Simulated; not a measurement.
# Cu2O2, r2SCAN +U: a self-consistent calculation at fixed positions

Program: an electronic-structure code (development build), plane waves with its own PAW datasets. The cell is a known structure type with other elements put in, at an estimated volume. It was generated, and needn't be a real material.

## Input

Lengths are in Å, energies in eV and positions fractional. Keys for the starting density, mixing and convergence are left out.

```yaml
crystal:
  lattice:
    - [4.27088046, 2.13544023, 2.13544023]
    - [2.13544023, 4.27088046, 2.13544023]
    - [2.13544023, 2.13544023, 4.27088046]
  atoms:
    - { symbol: Cu, position: [0.0, 0.0, 0.0], spin: 1.0 }
    - { symbol: Cu, position: [0.5, 0.5, 0.5], spin: 1.0 }
    - { symbol: O, position: [0.25, 0.25, 0.25] }
    - { symbol: O, position: [0.75, 0.75, 0.75] }
kpoints:
  mp_grid: { grid: [7, 7, 7], shift: [0.5, 0.5, 0.5] }
magnetization:
  spin_polarized: true
scf:
  occupations: { method: fermi_dirac }
hamiltonian:
  pseudopotentials: { kind: paw }
  xc: r2scan
  hubbard:
    projectors: all-electron-ortho-atomic
    sites: [{ species: Cu, l: d, u_eff: 2.95 }]
basis:
  ecutwfc: 500
```

## Result

- Free energy: -14395.4993 eV per cell, -3598.8748 eV per atom (its zero depends on the PAW datasets)
- Energy extrapolated to zero smearing: -14395.4845 eV per cell
- Valence electrons: 50
- k-points at the start of the run: 172 (the crystal's symmetry wasn't imposed)
- Spin: collinear
- Total spin moment of the cell: about 2.0 μB

Electrons near each atom are the smooth valence density's integral over a sphere (radii in Å: Cu 1.40, O 0.95). The spheres may overlap, only waves up to 11 Å⁻¹ are summed, and the values aren't ionic charges. The spin moments are the program's own, from other spheres that don't overlap.

| Atom | Electrons | Spin moment, μB |
|---|---|---|
| Cu 1 | 18.45 | 0.65 |
| Cu 2 | 18.45 | 0.65 |
| O 3 | 5.64 | 0.36 |
| O 4 | 5.64 | 0.36 |

Long-wave Fourier components of the smooth valence density, as its integral over the cell times exp(-iG·r), in electrons:

| h k l | d, Å | Re | Im |
|---|---|---|---|
| 0 0 1 | 2.575 | -0.04 | 0.00 |
| 0 1 0 | 2.575 | 0.04 | 0.00 |
| 0 1 1 | 2.466 | 18.6 | 0.00 |
| 1 0 1 | 2.466 | 18.6 | 0.00 |
| 1 1 0 | 2.466 | 18.6 | 0.00 |
| 2 2 2 | 2.466 | 18.6 | 0.00 |
| 1 1 2 | 2.135 | 30.5 | 0.00 |
| 1 2 1 | 2.135 | 30.5 | 0.00 |
| 2 1 1 | 2.135 | 30.5 | 0.00 |
| 2 1 2 | 1.960 | -0.05 | 0.00 |
| 2 2 1 | 1.960 | 0.05 | 0.00 |
| 2 3 2 | 1.644 | 0.10 | 0.00 |
| 2 2 3 | 1.644 | -0.10 | 0.00 |
| 3 2 3 | 1.510 | 21.1 | 0.00 |

This state isn't known to be the ground state.
